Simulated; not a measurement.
# NaRuIn2F11, r2SCAN: a self-consistent calculation at fixed positions

Program: an electronic-structure code (development build), plane waves with its own PAW datasets. The cell is a known structure type with other elements put in, at an estimated volume. It was generated, and needn't be a real material.

## Input

Lengths are in Å, energies in eV and positions fractional. Keys for the starting density, mixing and convergence are left out.

```yaml
crystal:
  lattice:
    - [4.742405, 3.516002, 0.0]
    - [4.742405, -3.516002, 0.0]
    - [3.587256, 0.0, -7.27104]
  atoms:
    - { symbol: Na, position: [0.0, 0.0, 0.0] }
    - { symbol: Ru, position: [0.0, 0.0, 0.5] }
    - { symbol: In, position: [0.5049, 0.5049, 0.76426] }
    - { symbol: In, position: [0.4951, 0.4951, 0.23574] }
    - { symbol: F, position: [0.5, 0.5, 0.5] }
    - { symbol: F, position: [0.3292, 0.6708, 0.0] }
    - { symbol: F, position: [0.6708, 0.3292, 0.0] }
    - { symbol: F, position: [0.2479, 0.2479, 0.3506] }
    - { symbol: F, position: [0.7521, 0.7521, 0.6494] }
    - { symbol: F, position: [0.2668, 0.2668, 0.8905] }
    - { symbol: F, position: [0.7332, 0.7332, 0.1095] }
    - { symbol: F, position: [0.222, 0.8088, 0.6876] }
    - { symbol: F, position: [0.1912, 0.778, 0.3124] }
    - { symbol: F, position: [0.778, 0.1912, 0.3124] }
    - { symbol: F, position: [0.8088, 0.222, 0.6876] }
kpoints:
  mp_grid: { grid: [4, 4, 3], shift: [0.0, 0.0, 0.5] }
magnetization:
  spin_polarized: false
scf:
  occupations: { method: methfessel_paxton, width: 0.0337 }
  lower_state_search: "off"
hamiltonian:
  pseudopotentials: { kind: paw }
  xc: r2scan
basis:
  ecutwfc: 500
```

## Result

- Free energy: -27512.3746 eV per cell, -1834.1583 eV per atom (its zero depends on the PAW datasets)
- Energy extrapolated to zero smearing: -27512.3732 eV per cell
- Valence electrons: 128
- k-points at the start of the run: 17
- Spin: not polarised

Electrons near each atom are the smooth valence density's integral over a sphere (radii in Å: Na 1.40, Ru 1.40, In 1.40, F 0.96). The spheres may overlap, only waves up to 11 Å⁻¹ are summed, and the values aren't ionic charges.

| Atom | Electrons |
|---|---|
| Na 1 | 8.27 |
| Ru 2 | 14.40 |
| In 3 | 11.41 |
| In 4 | 11.41 |
| F 5 | 6.73 |
| F 6 | 6.71 |
| F 7 | 6.71 |
| F 8 | 6.68 |
| F 9 | 6.68 |
| F 10 | 6.70 |
| F 11 | 6.70 |
| F 12 | 6.67 |
| F 13 | 6.67 |
| F 14 | 6.67 |
| F 15 | 6.67 |

Long-wave Fourier components of the smooth valence density, as its integral over the cell times exp(-iG·r), in electrons:

| h k l | d, Å | Re | Im |
|---|---|---|---|
| 0 0 1 | 7.271 | -4.65 | 0.00 |
| 0 1 0 | 5.420 | -6.93 | 0.00 |
| 1 0 0 | 5.420 | -6.93 | 0.00 |
| 0 1 1 | 5.087 | -12.3 | 0.00 |
| 1 0 1 | 5.087 | -12.3 | 0.00 |
| 1 1 1 | 4.684 | -4.66 | 0.00 |
| 1 1 0 | 4.253 | 56.1 | 0.00 |
| 0 1 -1 | 3.856 | -6.84 | 0.00 |
| 1 0 -1 | 3.856 | -6.84 | 0.00 |
| 1 1 2 | 3.683 | -1.18 | 0.00 |
| 0 0 2 | 3.635 | 1.22 | 0.00 |
| 1 -1 0 | 3.516 | 37.2 | 0.00 |
| 0 1 2 | 3.512 | 39.7 | 0.00 |
| 1 0 2 | 3.512 | 39.7 | 0.00 |

This state isn't known to be the ground state.
